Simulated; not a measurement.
# Nb6Sn2, a composed functional: a self-consistent calculation at fixed positions

Program: an electronic-structure code (development build), plane waves with its own PAW datasets. The cell matches entry 1538604 of the Crystallography Open Database, at 1.016 times its volume per atom.

## Input

Lengths are in Å, energies in eV and positions fractional. Keys for the starting density, mixing and convergence are left out.

```yaml
crystal:
  lattice:
    - [4.43594197, 0.0, 0.0]
    - [0.0, 4.43594197, 0.0]
    - [0.0, 0.0, 4.43594197]
  atoms:
    - { symbol: Nb, position: [0.25, 0.0, 0.5] }
    - { symbol: Nb, position: [0.5, 0.75, 0.0] }
    - { symbol: Nb, position: [0.75, 0.0, 0.5] }
    - { symbol: Nb, position: [0.5, 0.25, 0.0] }
    - { symbol: Nb, position: [0.0, 0.5, 0.75] }
    - { symbol: Nb, position: [0.0, 0.5, 0.25] }
    - { symbol: Sn, position: [0.0, 0.0, 0.0] }
    - { symbol: Sn, position: [0.5, 0.5, 0.5] }
kpoints:
  mp_grid: { grid: [4, 4, 4], shift: [0.0, 0.0, 0.0] }
magnetization:
  spin_polarized: false
scf:
  occupations: { method: fermi_dirac }
  lower_state_search: "off"
hamiltonian:
  pseudopotentials: { kind: paw }
  xc: { exchange: { rpw86: 0.27, b88: 0.73 }, correlation: pbesol }
basis:
  ecutwfc: 420
```

## Result

- Free energy: -39578.4760 eV per cell, -4947.3095 eV per atom (its zero depends on the PAW datasets)
- Energy extrapolated to zero smearing: -39578.4065 eV per cell
- Valence electrons: 106
- k-points at the start of the run: 10
- Spin: not polarised

Electrons near each atom are the smooth valence density's integral over a sphere (radii in Å: Nb 1.40, Sn 1.40). The spheres may overlap, only waves up to 11 Å⁻¹ are summed, and the values aren't ionic charges.

| Atom | Electrons |
|---|---|
| Nb 1 | 13.49 |
| Nb 2 | 13.49 |
| Nb 3 | 13.49 |
| Nb 4 | 13.49 |
| Nb 5 | 13.49 |
| Nb 6 | 13.49 |
| Sn 7 | 14.28 |
| Sn 8 | 14.28 |

Long-wave Fourier components of the smooth valence density, as its integral over the cell times exp(-iG·r), in electrons:

| h k l | d, Å | Re | Im |
|---|---|---|---|
| 0 1 1 | 3.137 | 2.28 | 0.00 |
| 0 1 -1 | 3.137 | 2.28 | 0.00 |
| 1 0 1 | 3.137 | 2.28 | 0.00 |
| 1 0 -1 | 3.137 | 2.28 | 0.00 |
| 1 1 0 | 3.137 | 2.28 | 0.00 |
| 1 -1 0 | 3.137 | 2.28 | 0.00 |
| 0 0 2 | 2.218 | 21.1 | 0.00 |
| 0 2 0 | 2.218 | 21.1 | 0.00 |
| 2 0 0 | 2.218 | 21.1 | 0.00 |
| 0 1 2 | 1.984 | 14.8 | 0.00 |
| 0 1 -2 | 1.984 | 14.8 | 0.00 |
| 0 2 1 | 1.984 | -14.8 | 0.00 |
| 0 2 -1 | 1.984 | -14.8 | 0.00 |
| 1 0 2 | 1.984 | -14.8 | 0.00 |

This state isn't known to be the ground state.
